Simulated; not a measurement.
# SnLuPd2, PBE: a self-consistent calculation at fixed positions

Program: an electronic-structure code (development build), plane waves with its own PAW datasets. The cell is strained, with displaced atoms. It was generated, and needn't be a real material.

## Input

Lengths are in Å, energies in eV and positions fractional. Keys for the starting density, mixing and convergence are left out.

```yaml
crystal:
  lattice:
    - [0.035707, 3.28323, 3.467286]
    - [3.37532, -0.007444, 3.510437]
    - [3.404362, 3.355424, -0.036486]
  atoms:
    - { symbol: Sn, position: [0.477553, 0.454753, 0.52718] }
    - { symbol: Lu, position: [0.015986, 0.983712, 0.977849] }
    - { symbol: Pd, position: [0.254582, 0.267762, 0.252661] }
    - { symbol: Pd, position: [0.743224, 0.764803, 0.740793] }
kpoints:
  mp_grid: { grid: [5, 5, 5], shift: [0.5, 0.5, 0.5] }
magnetization:
  spin_polarized: false
scf:
  occupations: { method: fermi_dirac }
  lower_state_search: "off"
hamiltonian:
  pseudopotentials: { kind: paw }
  xc: pbe
basis:
  ecutwfc: 420
```

## Result

- Free energy: -34705.4980 eV per cell, -8676.3745 eV per atom (its zero depends on the PAW datasets)
- Energy extrapolated to zero smearing: -34705.4683 eV per cell
- Valence electrons: 75
- k-points at the start of the run: 63
- Spin: not polarised

Electrons near each atom are the smooth valence density's integral over a sphere (radii in Å: Sn 1.40, Lu 1.40, Pd 1.40). The spheres may overlap, only waves up to 11 Å⁻¹ are summed, and the values aren't ionic charges.

| Atom | Electrons |
|---|---|
| Sn 1 | 12.30 |
| Lu 2 | 22.92 |
| Pd 3 | 17.31 |
| Pd 4 | 17.32 |

Long-wave Fourier components of the smooth valence density, as its integral over the cell times exp(-iG·r), in electrons:

| h k l | d, Å | Re | Im |
|---|---|---|---|
| 0 0 1 | 3.977 | 8.61 | 4.41 |
| 0 1 0 | 3.930 | 9.72 | -0.73 |
| 1 1 1 | 3.922 | 12.1 | 0.11 |
| 1 0 0 | 3.865 | 8.64 | -3.34 |
| 1 1 0 | 3.506 | 1.12 | 6.35 |
| 0 1 1 | 3.372 | 1.34 | 7.51 |
| 1 0 1 | 3.322 | 1.87 | -0.25 |
| 0 1 -1 | 2.440 | 39.9 | -0.01 |
| 1 2 1 | 2.433 | 38.8 | 3.58 |
| 1 0 -1 | 2.428 | 39.8 | -1.78 |
| 1 1 2 | 2.389 | 39.1 | 3.58 |
| 2 1 1 | 2.384 | 39.1 | 1.80 |
| 1 -1 0 | 2.344 | 38.6 | -1.81 |
| 1 1 -1 | 2.113 | 8.36 | -4.94 |

This state isn't known to be the ground state.
